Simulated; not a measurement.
# CoF6Y2, PBE +U: a self-consistent calculation at fixed positions

Program: an electronic-structure code (development build), plane waves with its own PAW datasets. The cell is a known structure type with other elements put in, at an estimated volume. It was generated, and needn't be a real material.

## Input

Lengths are in Å, energies in eV and positions fractional. Keys for the starting density, mixing and convergence are left out.

```yaml
crystal:
  lattice:
    - [2.63366166, 4.56163216, 0.0]
    - [-2.63366166, 4.56163216, 0.0]
    - [0.0, 0.0, 4.93338321]
  atoms:
    - { symbol: Co, position: [0.0, 0.0, 0.0] }
    - { symbol: F, position: [0.6724, 0.3276, 0.255] }
    - { symbol: F, position: [0.0, 0.6724, 0.255] }
    - { symbol: F, position: [0.3276, 0.0, 0.255] }
    - { symbol: F, position: [0.0, 0.3276, 0.745] }
    - { symbol: F, position: [0.3276, 0.6724, 0.745] }
    - { symbol: F, position: [0.6724, 0.0, 0.745] }
    - { symbol: "Y", position: [0.3333, 0.3334, 0.5] }
    - { symbol: "Y", position: [0.6667, 0.6666, 0.5] }
kpoints:
  mp_grid: { grid: [4, 4, 4], shift: [0.0, 0.0, 0.5] }
magnetization:
  spin_polarized: true
scf:
  occupations: { method: gaussian, width: 0.2188 }
hamiltonian:
  pseudopotentials: { kind: paw }
  xc: pbe
  hubbard:
    projectors: all-electron-atomic
    sites: [{ species: Co, l: d, u: 6.04, j: 0.57 }]
basis:
  ecutwfc: 420
```

## Result

- Free energy: -17680.6437 eV per cell, -1964.5160 eV per atom (its zero depends on the PAW datasets)
- Energy extrapolated to zero smearing: -17680.6029 eV per cell
- Valence electrons: 81
- k-points at the start of the run: 32 (the crystal's symmetry wasn't imposed)
- Spin: collinear
- Total spin moment of the cell: about 2.7 μB

Electrons near each atom are the smooth valence density's integral over a sphere (radii in Å: Co 1.39, F 0.96, Y 1.40). The spheres may overlap, only waves up to 11 Å⁻¹ are summed, and the values aren't ionic charges. The spin moments are the program's own, from other spheres that don't overlap.

| Atom | Electrons | Spin moment, μB |
|---|---|---|
| Co 1 | 16.41 | 1.82 |
| F 2 | 6.78 | 0.02 |
| F 3 | 6.78 | 0.02 |
| F 4 | 6.78 | 0.02 |
| F 5 | 6.78 | 0.02 |
| F 6 | 6.78 | 0.02 |
| F 7 | 6.78 | 0.02 |
| Y 8 | 9.44 | 0.10 |
| Y 9 | 9.44 | 0.10 |

Eigenvalues of the Hubbard occupation matrices (spin up; spin down):

- Co 1 3d: 0.99 0.99 0.99 0.99 0.99; 0.06 0.06 0.99 0.99 0.99

Long-wave Fourier components of the smooth valence density, as its integral over the cell times exp(-iG·r), in electrons:

| h k l | d, Å | Re | Im |
|---|---|---|---|
| 0 0 1 | 4.933 | -2.09 | 0.00 |
| 0 1 0 | 4.562 | 7.96 | 0.00 |
| 1 0 0 | 4.562 | 7.97 | 0.00 |
| 1 1 0 | 4.562 | 7.97 | 0.00 |
| 0 1 1 | 3.349 | 19.3 | 0.00 |
| 0 1 -1 | 3.349 | 19.3 | 0.00 |
| 1 0 1 | 3.349 | 19.3 | 0.00 |
| 1 0 -1 | 3.349 | 19.3 | 0.00 |
| 1 1 1 | 3.349 | 19.3 | 0.00 |
| 1 1 -1 | 3.349 | 19.3 | 0.00 |
| 1 -1 0 | 2.634 | 5.67 | 0.00 |
| 1 2 0 | 2.634 | 5.67 | 0.00 |
| 2 1 0 | 2.634 | 5.67 | 0.00 |
| 0 0 2 | 2.467 | -9.13 | 0.00 |

This state isn't known to be the ground state.
